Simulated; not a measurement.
# Te8Ni12, PBE: a self-consistent calculation at fixed positions

Program: an electronic-structure code (development build), plane waves with its own PAW datasets. The cell is a slab in vacuum. It was generated, and needn't be a real material.

## Input

Lengths are in Å, energies in eV and positions fractional. Keys for the starting density, mixing and convergence are left out.

```yaml
crystal:
  lattice:
    - [6.244756, 0.0, 0.0]
    - [0.005389, -3.843896, 0.0]
    - [0.0, 0.0, 24.103364]
  atoms:
    - { symbol: Te, position: [0.720703, 0.241821, 0.036143] }
    - { symbol: Te, position: [0.678348, 0.242059, 0.358692] }
    - { symbol: Te, position: [0.26278, 0.708564, 0.281315] }
    - { symbol: Te, position: [0.259757, 0.717877, 0.597002] }
    - { symbol: Ni, position: [0.295988, 0.22203, 0.039914] }
    - { symbol: Ni, position: [0.251733, 0.225637, 0.362106] }
    - { symbol: Ni, position: [0.687954, 0.741743, 0.283289] }
    - { symbol: Ni, position: [0.653135, 0.68366, 0.600485] }
    - { symbol: Te, position: [0.709776, 0.248851, 0.196955] }
    - { symbol: Te, position: [0.682585, 0.204956, 0.516246] }
    - { symbol: Te, position: [0.271056, 0.744754, 0.123317] }
    - { symbol: Te, position: [0.257305, 0.736564, 0.441146] }
    - { symbol: Ni, position: [0.98248, 0.216185, 0.119738] }
    - { symbol: Ni, position: [0.968612, 0.214257, 0.437606] }
    - { symbol: Ni, position: [0.007043, 0.751091, 0.200229] }
    - { symbol: Ni, position: [0.982752, 0.715196, 0.51783] }
    - { symbol: Ni, position: [0.994796, 0.228803, 0.280179] }
    - { symbol: Ni, position: [0.970342, 0.207464, 0.601083] }
    - { symbol: Ni, position: [0.989683, 0.738629, 0.038684] }
    - { symbol: Ni, position: [0.972305, 0.741566, 0.364857] }
kpoints:
  mp_grid: { grid: [3, 5, 1], shift: [0.0, 0.0, 0.0] }
magnetization:
  spin_polarized: false
scf:
  occupations: { method: fermi_dirac }
  lower_state_search: "off"
hamiltonian:
  pseudopotentials: { kind: paw }
  xc: pbe
basis:
  ecutwfc: 420
```

## Result

- Free energy: -125915.4195 eV per cell, -6295.7710 eV per atom (its zero depends on the PAW datasets)
- Energy extrapolated to zero smearing: -125915.0530 eV per cell
- Valence electrons: 344
- k-points at the start of the run: 8
- Spin: not polarised

Electrons near each atom are the smooth valence density's integral over a sphere (radii in Å: Te 1.40, Ni 1.38). The spheres may overlap, only waves up to 11 Å⁻¹ are summed, and the values aren't ionic charges.

| Atom | Electrons |
|---|---|
| Te 1 | 14.13 |
| Te 2 | 14.20 |
| Te 3 | 14.23 |
| Te 4 | 14.14 |
| Ni 5 | 17.25 |
| Ni 6 | 17.72 |
| Ni 7 | 17.57 |
| Ni 8 | 17.33 |
| Te 9 | 14.12 |
| Te 10 | 14.08 |
| Te 11 | 14.13 |
| Te 12 | 14.19 |
| Ni 13 | 17.66 |
| Ni 14 | 17.71 |
| Ni 15 | 17.69 |
| Ni 16 | 17.59 |
| Ni 17 | 17.74 |
| Ni 18 | 17.33 |
| Ni 19 | 17.47 |
| Ni 20 | 17.76 |

Long-wave Fourier components of the smooth valence density, as its integral over the cell times exp(-iG·r), in electrons:

| h k l | d, Å | Re | Im |
|---|---|---|---|
| 0 0 1 | 24.103 | -65.1 | -136 |
| 0 0 2 | 12.052 | 37.0 | -39.0 |
| 0 0 3 | 8.034 | 30.6 | 4.80 |
| 1 0 0 | 6.245 | 89.9 | 7.20 |
| 1 0 1 | 6.045 | -17.9 | -54.5 |
| 1 0 -1 | 6.045 | -11.9 | 31.0 |
| 0 0 4 | 6.026 | -15.4 | -71.0 |
| 1 0 2 | 5.545 | 20.3 | -16.8 |
| 1 0 -2 | 5.545 | 4.35 | 3.78 |
| 1 0 3 | 4.931 | -48.6 | -21.5 |
| 1 0 -3 | 4.931 | 21.2 | 4.15 |
| 0 0 5 | 4.821 | 30.6 | -17.6 |
| 1 0 4 | 4.336 | 1.32 | 25.3 |
| 1 0 -4 | 4.336 | -7.64 | 21.1 |

This state isn't known to be the ground state.
